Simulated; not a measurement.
# Si2Ce, PBE: a self-consistent calculation at fixed positions

Program: an electronic-structure code (development build), plane waves with its own PAW datasets. The cell is a known structure type with other elements put in, then strained and with its atoms displaced. It was generated, and needn't be a real material.

## Input

Lengths are in Å, energies in eV and positions fractional. Keys for the starting density, mixing and convergence are left out.

```yaml
crystal:
  lattice:
    - [3.7676, -0.024248, -0.010346]
    - [-1.904799, 3.286846, -0.009808]
    - [-0.012206, -0.020408, 4.359239]
  atoms:
    - { symbol: Si, position: [0.338805, 0.661589, 0.50897] }
    - { symbol: Si, position: [0.693972, 0.342346, 0.533554] }
    - { symbol: Ce, position: [0.993812, 0.980221, 0.985217] }
kpoints:
  mp_grid: { grid: [6, 6, 4], shift: [0.0, 0.0, 0.0] }
magnetization:
  spin_polarized: false
scf:
  occupations: { method: fermi_dirac }
  lower_state_search: "off"
hamiltonian:
  pseudopotentials: { kind: paw }
  xc: pbe
basis:
  ecutwfc: 420
```

## Result

- Free energy: -7848.4845 eV per cell, -2616.1615 eV per atom (its zero depends on the PAW datasets)
- Energy extrapolated to zero smearing: -7848.4298 eV per cell
- Valence electrons: 20
- k-points at the start of the run: 76
- Spin: not polarised

Electrons near each atom are the smooth valence density's integral over a sphere (radii in Å: Si 1.40, Ce 1.40). The spheres may overlap, only waves up to 11 Å⁻¹ are summed, and the values aren't ionic charges.

| Atom | Electrons |
|---|---|
| Si 1 | 4.06 |
| Si 2 | 4.08 |
| Ce 3 | 9.49 |

Long-wave Fourier components of the smooth valence density, as its integral over the cell times exp(-iG·r), in electrons:

| h k l | d, Å | Re | Im |
|---|---|---|---|
| 0 0 1 | 4.359 | 2.95 | 1.31 |
| 1 -1 0 | 3.284 | 3.78 | -0.32 |
| 0 1 0 | 3.274 | 3.69 | 0.69 |
| 1 0 0 | 3.248 | 4.00 | 0.34 |
| 0 1 -1 | 2.630 | 4.18 | 0.18 |
| 1 -1 -1 | 2.623 | 4.06 | -0.60 |
| 1 -1 1 | 2.623 | 4.29 | -0.15 |
| 1 0 -1 | 2.616 | 4.14 | -0.17 |
| 0 1 1 | 2.606 | 4.16 | 0.62 |
| 1 0 1 | 2.592 | 3.78 | 0.34 |
| 0 0 2 | 2.179 | 2.38 | 0.25 |
| 1 -2 0 | 1.899 | 1.03 | -0.23 |
| 2 -1 0 | 1.884 | 0.95 | -0.02 |
| 1 1 0 | 1.878 | 0.91 | 0.19 |

This state isn't known to be the ground state.
